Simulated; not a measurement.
# Rb2Ru2, a composed functional: a self-consistent calculation at fixed positions

Program: an electronic-structure code (development build), plane waves with its own PAW datasets. The cell is a known structure type with other elements put in, at an estimated volume. It was generated, and needn't be a real material.

## Input

Lengths are in Å, energies in eV and positions fractional. Keys for the starting density, mixing and convergence are left out.

```yaml
crystal:
  lattice:
    - [4.35601177, 0.0, 0.0]
    - [-2.17800639, 3.77241758, 0.0]
    - [0.0, 0.0, 6.07201656]
  atoms:
    - { symbol: Rb, position: [0.3333, 0.6667, 0.25] }
    - { symbol: Rb, position: [0.6666, 0.3333, 0.75] }
    - { symbol: Ru, position: [0.0, 0.0, 0.0], spin: 2.0 }
    - { symbol: Ru, position: [0.0, 0.0, 0.5], spin: -2.0 }
kpoints:
  mp_grid: { grid: [5, 5, 3], shift: [0, 0, 0] }
magnetization:
  spin_polarized: true
scf:
  occupations: { method: fermi_dirac }
hamiltonian:
  pseudopotentials: { kind: paw }
  xc:
    exchange: pbe
    correlation: pbe
    exx: { coeff: 0.325, omega: 0.29 }
basis:
  ecutwfc: 420
```

## Result

- Free energy: -18294.6777 eV per cell, -4573.6694 eV per atom (its zero depends on the PAW datasets)
- Energy extrapolated to zero smearing: -18294.6607 eV per cell
- Valence electrons: 50
- k-points at the start of the run: 24
- Spin: collinear
- Total spin moment of the cell: about 0.0 μB

Electrons near each atom are the smooth valence density's integral over a sphere (radii in Å: Rb 1.40, Ru 1.40). The spheres may overlap, only waves up to 11 Å⁻¹ are summed, and the values aren't ionic charges. The spin moments are the program's own, from other spheres that don't overlap.

| Atom | Electrons | Spin moment, μB |
|---|---|---|
| Rb 1 | 7.64 | 0.00 |
| Rb 2 | 7.64 | 0.00 |
| Ru 3 | 14.94 | 1.86 |
| Ru 4 | 14.94 | -1.86 |

Long-wave Fourier components of the smooth valence density, as its integral over the cell times exp(-iG·r), in electrons:

| h k l | d, Å | Re | Im |
|---|---|---|---|
| 0 1 0 | 3.772 | 17.8 | 0.00 |
| 1 0 0 | 3.772 | 17.8 | 0.00 |
| 1 -1 0 | 3.772 | 17.8 | 0.00 |
| 0 1 1 | 3.204 | 7.67 | 0.00 |
| 0 1 -1 | 3.204 | -7.67 | 0.00 |
| 1 0 1 | 3.204 | -7.67 | 0.00 |
| 1 0 -1 | 3.204 | 7.67 | 0.00 |
| 1 -1 1 | 3.204 | 7.67 | 0.00 |
| 1 -1 -1 | 3.204 | -7.67 | 0.00 |
| 0 0 2 | 3.036 | 11.4 | 0.00 |
| 0 1 2 | 2.365 | 17.8 | 0.00 |
| 0 1 -2 | 2.365 | 17.8 | 0.00 |
| 1 0 2 | 2.365 | 17.8 | 0.00 |
| 1 0 -2 | 2.365 | 17.8 | 0.00 |

This state isn't known to be the ground state.
